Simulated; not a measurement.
# Cu2O4Ga2, r2SCAN: a self-consistent calculation at fixed positions

Program: an electronic-structure code (development build), plane waves with its own PAW datasets. The cell is a slab in vacuum. It was generated, and needn't be a real material.

## Input

Lengths are in Å, energies in eV and positions fractional. Keys for the starting density, mixing and convergence are left out.

```yaml
crystal:
  lattice:
    - [11.942878, 0.0, 0.0]
    - [-0.381912, -3.020115, 0.0]
    - [0.0, 0.0, 13.573801]
  atoms:
    - { symbol: Cu, position: [0.267182, 0.196539, 0.054354] }
    - { symbol: Cu, position: [0.775638, 0.455253, 0.085103] }
    - { symbol: O, position: [0.109296, 0.116983, 0.086531] }
    - { symbol: O, position: [0.616939, 0.365223, 0.11695] }
    - { symbol: O, position: [0.419362, 0.27332, 0.028723] }
    - { symbol: O, position: [0.930285, 0.539052, 0.056282] }
    - { symbol: Ga, position: [0.045936, 0.578886, 0.166035] }
    - { symbol: Ga, position: [0.517237, 0.810848, 0.071531] }
kpoints:
  mp_grid: { grid: [2, 6, 1], shift: [0.0, 0.0, 0.0] }
magnetization:
  spin_polarized: false
scf:
  occupations: { method: fermi_dirac }
  lower_state_search: "off"
hamiltonian:
  pseudopotentials: { kind: paw }
  xc: r2scan
basis:
  ecutwfc: 500
```

## Result

- Free energy: -23111.2721 eV per cell, -2888.9090 eV per atom (its zero depends on the PAW datasets)
- Energy extrapolated to zero smearing: -23111.1976 eV per cell
- Valence electrons: 88
- k-points at the start of the run: 8
- Spin: not polarised

Electrons near each atom are the smooth valence density's integral over a sphere (radii in Å: Cu 1.40, O 0.95, Ga 1.40). The spheres may overlap, only waves up to 11 Å⁻¹ are summed, and the values aren't ionic charges.

| Atom | Electrons |
|---|---|
| Cu 1 | 18.72 |
| Cu 2 | 18.58 |
| O 3 | 5.60 |
| O 4 | 5.63 |
| O 5 | 5.68 |
| O 6 | 5.46 |
| Ga 7 | 12.04 |
| Ga 8 | 12.18 |

Long-wave Fourier components of the smooth valence density, as its integral over the cell times exp(-iG·r), in electrons:

| h k l | d, Å | Re | Im |
|---|---|---|---|
| 0 0 1 | 13.574 | 72.4 | -42.3 |
| 1 0 0 | 11.848 | 1.07 | -2.47 |
| 1 0 1 | 8.926 | -1.82 | -8.93 |
| 1 0 -1 | 8.926 | -5.41 | 3.09 |
| 0 0 2 | 6.787 | 36.9 | -62.8 |
| 2 0 0 | 5.924 | -4.61 | -1.39 |
| 1 0 2 | 5.889 | -8.10 | -8.09 |
| 1 0 -2 | 5.889 | -15.1 | -1.71 |
| 2 0 1 | 5.430 | -14.4 | 1.38 |
| 2 0 -1 | 5.430 | -1.08 | 4.43 |
| 0 0 3 | 4.525 | 3.46 | -58.3 |
| 2 0 2 | 4.463 | -17.9 | 14.8 |
| 2 0 -2 | 4.463 | -6.48 | 7.65 |
| 1 0 3 | 4.227 | -9.37 | -2.53 |

This state isn't known to be the ground state.
